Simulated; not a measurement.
# K4Ag12Se8, a composed functional: a self-consistent calculation at fixed positions

Program: an electronic-structure code (development build), plane waves with its own PAW datasets. The cell is a slab in vacuum. It was generated, and needn't be a real material.

## Input

Lengths are in Å, energies in eV and positions fractional. Keys for the starting density, mixing and convergence are left out.

```yaml
crystal:
  lattice:
    - [8.212895, 0.0, 0.0]
    - [3.206261, 7.993407, 0.0]
    - [0.0, 0.0, 24.84093952]
  atoms:
    - { symbol: K, position: [0.122414, 0.008882, 0.49751851] }
    - { symbol: K, position: [0.288458, 0.948731, 0.34217707] }
    - { symbol: K, position: [0.603743, 0.082938, 0.44969882] }
    - { symbol: K, position: [0.434553, 0.13597, 0.61423381] }
    - { symbol: Ag, position: [0.104735, 0.407355, 0.3996275] }
    - { symbol: Ag, position: [0.977304, 0.422522, 0.56827359] }
    - { symbol: Ag, position: [0.806099, 0.642142, 0.37791487] }
    - { symbol: Ag, position: [0.604996, 0.755573, 0.5431316] }
    - { symbol: Se, position: [0.99137, 0.77358, 0.38693142] }
    - { symbol: Se, position: [0.868452, 0.786874, 0.56209098] }
    - { symbol: Se, position: [0.860105, 0.266296, 0.39259803] }
    - { symbol: Se, position: [0.746328, 0.298751, 0.54922978] }
    - { symbol: Ag, position: [0.987684, 0.653013, 0.48667315] }
    - { symbol: Ag, position: [0.829467, 0.718926, 0.64102637] }
    - { symbol: Ag, position: [0.710834, 0.4498, 0.46709707] }
    - { symbol: Ag, position: [0.631212, 0.520817, 0.63413011] }
    - { symbol: Se, position: [0.074831, 0.437015, 0.65782293] }
    - { symbol: Se, position: [0.240158, 0.360469, 0.4939553] }
    - { symbol: Se, position: [0.515467, 0.704214, 0.44931542] }
    - { symbol: Se, position: [0.34176, 0.802121, 0.60301567] }
    - { symbol: Ag, position: [0.290967, 0.568635, 0.43096774] }
    - { symbol: Ag, position: [0.145183, 0.599135, 0.59449699] }
    - { symbol: Ag, position: [0.591139, 0.433348, 0.3704357] }
    - { symbol: Ag, position: [0.437287, 0.471004, 0.53203605] }
kpoints:
  mp_grid: { grid: [3, 3, 1], shift: [0.0, 0.5, 0.0] }
magnetization:
  spin_polarized: false
scf:
  occupations: { method: fermi_dirac, width: 0.0325 }
  lower_state_search: "off"
hamiltonian:
  pseudopotentials: { kind: paw }
  xc: { exchange: r2scan, correlation: pbesol }
efield:
  axis: 3
  dipole_correction: true
  amplitude: 0.294
basis:
  ecutwfc: 500
```

## Result

- Free energy: -141404.2731 eV per cell, -5891.8447 eV per atom (its zero depends on the PAW datasets)
- Energy extrapolated to zero smearing: -141404.2726 eV per cell
- Valence electrons: 392
- k-points at the start of the run: 5
- Spin: not polarised

Electrons near each atom are the smooth valence density's integral over a sphere (radii in Å: K 1.40, Ag 1.40, Se 1.40). The spheres may overlap, only waves up to 11 Å⁻¹ are summed, and the values aren't ionic charges.

| Atom | Electrons |
|---|---|
| K 1 | 7.82 |
| K 2 | 7.79 |
| K 3 | 7.83 |
| K 4 | 7.82 |
| Ag 5 | 18.16 |
| Ag 6 | 18.34 |
| Ag 7 | 18.26 |
| Ag 8 | 18.32 |
| Se 9 | 15.27 |
| Se 10 | 16.02 |
| Se 11 | 15.36 |
| Se 12 | 15.30 |
| Ag 13 | 18.39 |
| Ag 14 | 18.45 |
| Ag 15 | 18.61 |
| Ag 16 | 17.91 |
| Se 17 | 15.30 |
| Se 18 | 15.35 |
| Se 19 | 15.39 |
| Se 20 | 15.02 |
| Ag 21 | 18.31 |
| Ag 22 | 18.47 |
| Ag 23 | 18.28 |
| Ag 24 | 18.32 |

Long-wave Fourier components of the smooth valence density, as its integral over the cell times exp(-iG·r), in electrons:

| h k l | d, Å | Re | Im |
|---|---|---|---|
| 0 0 1 | 24.841 | -326 | 7.92 |
| 0 0 2 | 12.421 | 167 | -8.60 |
| 0 0 3 | 8.280 | -7.18 | 3.13 |
| 0 1 0 | 7.993 | -150 | 53.3 |
| 1 0 0 | 7.623 | 24.8 | 31.8 |
| 0 1 1 | 7.609 | 108 | -49.7 |
| 0 1 -1 | 7.609 | 140 | -35.9 |
| 1 0 1 | 7.287 | -14.5 | -23.4 |
| 1 0 -1 | 7.287 | -18.0 | -25.6 |
| 1 1 0 | 6.960 | -26.0 | -7.40 |
| 0 1 2 | 6.722 | -39.4 | 19.1 |
| 0 1 -2 | 6.722 | -86.4 | 15.2 |
| 1 1 1 | 6.702 | 13.6 | -23.4 |
| 1 1 -1 | 6.702 | 19.9 | 28.0 |

This state isn't known to be the ground state.
